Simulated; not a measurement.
# AlTi11O24, PBE +U: a self-consistent calculation at fixed positions

Program: an electronic-structure code (development build), plane waves with its own PAW datasets. The cell is a crystal's, with a point defect. It was generated, and needn't be a real material.

## Input

Lengths are in Å, energies in eV and positions fractional. Keys for the starting density, mixing and convergence are left out.

```yaml
crystal:
  lattice:
    - [4.58574292, 4.58574292, 0.0]
    - [-4.58574292, 4.58574292, 0.0]
    - [0.0, 0.0, 8.87341254]
  atoms:
    - { symbol: Al, position: [0.0, 0.007639066, 0.993504196] }
    - { symbol: Ti, position: [0.0, 0.007924215, 0.339644036] }
    - { symbol: Ti, position: [0.0, 0.0, 0.666666667] }
    - { symbol: Ti, position: [0.5, 0.5, 0.0] }
    - { symbol: Ti, position: [0.5, 0.5, 0.333333333] }
    - { symbol: Ti, position: [0.5, 0.5, 0.666666667] }
    - { symbol: Ti, position: [0.5, 0.0, 0.166666667] }
    - { symbol: Ti, position: [0.5, 0.0, 0.5] }
    - { symbol: Ti, position: [0.5, 0.0, 0.833333333] }
    - { symbol: Ti, position: [0.0, 0.488284051, 0.166451655] }
    - { symbol: Ti, position: [0.0, 0.5, 0.5] }
    - { symbol: Ti, position: [0.0, 0.5, 0.833333333] }
    - { symbol: O, position: [0.313852953, 0.0, 0.0] }
    - { symbol: O, position: [0.304, 0.0, 0.333333333] }
    - { symbol: O, position: [0.304, 0.0, 0.666666667] }
    - { symbol: O, position: [0.804, 0.5, 0.0] }
    - { symbol: O, position: [0.804, 0.5, 0.333333333] }
    - { symbol: O, position: [0.804, 0.5, 0.666666667] }
    - { symbol: O, position: [0.686147047, 0.0, 0.0] }
    - { symbol: O, position: [0.696, 0.0, 0.333333333] }
    - { symbol: O, position: [0.696, 0.0, 0.666666667] }
    - { symbol: O, position: [0.196, 0.5, 0.0] }
    - { symbol: O, position: [0.196, 0.5, 0.333333333] }
    - { symbol: O, position: [0.196, 0.5, 0.666666667] }
    - { symbol: O, position: [0.5, 0.696, 0.166666667] }
    - { symbol: O, position: [0.5, 0.696, 0.5] }
    - { symbol: O, position: [0.5, 0.696, 0.833333333] }
    - { symbol: O, position: [0.0, 0.202422326, 0.172127828] }
    - { symbol: O, position: [0.0, 0.196, 0.5] }
    - { symbol: O, position: [0.0, 0.202422326, 0.827872172] }
    - { symbol: O, position: [0.5, 0.304, 0.166666667] }
    - { symbol: O, position: [0.5, 0.304, 0.5] }
    - { symbol: O, position: [0.5, 0.304, 0.833333333] }
    - { symbol: O, position: [0.0, 0.797577674, 0.172127828], spin: 1.0 }
    - { symbol: O, position: [0.0, 0.804, 0.5] }
    - { symbol: O, position: [0.0, 0.797577674, 0.827872172] }
kpoints:
  mp_grid: { grid: [3, 3, 2], shift: [0.0, 0.0, 0.5] }
magnetization:
  spin_polarized: true
scf:
  occupations: { method: gaussian, width: 0.052 }
hamiltonian:
  pseudopotentials: { kind: paw }
  xc: pbe
  hubbard:
    projectors: all-electron-ortho-atomic
    sites: [{ species: O, l: p, u_eff: 6.07 }]
basis:
  ecutwfc: 420
```

## Result

- Free energy: -41637.0316 eV per cell, -1156.5842 eV per atom (its zero depends on the PAW datasets)
- Energy extrapolated to zero smearing: -41637.0316 eV per cell
- Valence electrons: 279
- k-points at the start of the run: 6
- Spin: collinear

Electrons near each atom are the smooth valence density's integral over a sphere (radii in Å: Al 1.40, Ti 1.40, O 0.95). The spheres may overlap, only waves up to 11 Å⁻¹ are summed, and the values aren't ionic charges. The spin moments are the program's own, from other spheres that don't overlap.

| Atom | Electrons | Spin moment, μB |
|---|---|---|
| Al 1 | 2.68 | 0.00 |
| Ti 2 | 11.87 | -0.01 |
| Ti 3 | 11.84 | 0.00 |
| Ti 4 | 11.81 | 0.00 |
| Ti 5 | 11.81 | 0.00 |
| Ti 6 | 11.81 | 0.00 |
| Ti 7 | 11.95 | 0.00 |
| Ti 8 | 11.81 | 0.00 |
| Ti 9 | 11.94 | 0.00 |
| Ti 10 | 11.99 | -0.02 |
| Ti 11 | 11.81 | 0.00 |
| Ti 12 | 11.93 | 0.00 |
| O 13 | 5.85 | 0.01 |
| O 14 | 5.85 | 0.02 |
| O 15 | 5.84 | 0.00 |
| O 16 | 5.84 | 0.01 |
| O 17 | 5.85 | 0.01 |
| O 18 | 5.84 | 0.00 |
| O 19 | 5.85 | 0.01 |
| O 20 | 5.85 | 0.02 |
| O 21 | 5.84 | 0.00 |
| O 22 | 5.84 | 0.01 |
| O 23 | 5.85 | 0.01 |
| O 24 | 5.84 | 0.00 |
| O 25 | 5.85 | 0.00 |
| O 26 | 5.85 | 0.00 |
| O 27 | 5.84 | 0.00 |
| O 28 | 5.86 | 0.00 |
| O 29 | 5.87 | 0.00 |
| O 30 | 5.86 | 0.00 |
| O 31 | 5.85 | 0.00 |
| O 32 | 5.85 | 0.00 |
| O 33 | 5.84 | 0.00 |
| O 34 | 5.56 | 0.79 |
| O 35 | 5.85 | 0.00 |
| O 36 | 5.84 | 0.00 |

Long-wave Fourier components of the smooth valence density, as its integral over the cell times exp(-iG·r), in electrons:

| h k l | d, Å | Re | Im |
|---|---|---|---|
| 0 0 1 | 8.873 | -9.72 | 0.50 |
| 0 1 0 | 6.485 | -9.28 | -1.52 |
| 1 0 0 | 6.485 | -9.19 | 0.00 |
| 0 1 1 | 5.236 | -10.2 | 0.03 |
| 0 1 -1 | 5.236 | -7.80 | -0.63 |
| 1 0 1 | 5.236 | -9.77 | 0.48 |
| 1 0 -1 | 5.236 | -9.77 | -0.48 |
| 1 1 0 | 4.586 | -9.37 | -1.37 |
| 1 -1 0 | 4.586 | -9.37 | 1.37 |
| 0 0 2 | 4.437 | -8.28 | 0.66 |
| 1 1 1 | 4.074 | -10.2 | 0.02 |
| 1 1 -1 | 4.074 | -8.02 | -0.54 |
| 1 -1 1 | 4.074 | -8.02 | 0.54 |
| 1 -1 -1 | 4.074 | -10.2 | -0.02 |

This state isn't known to be the ground state.
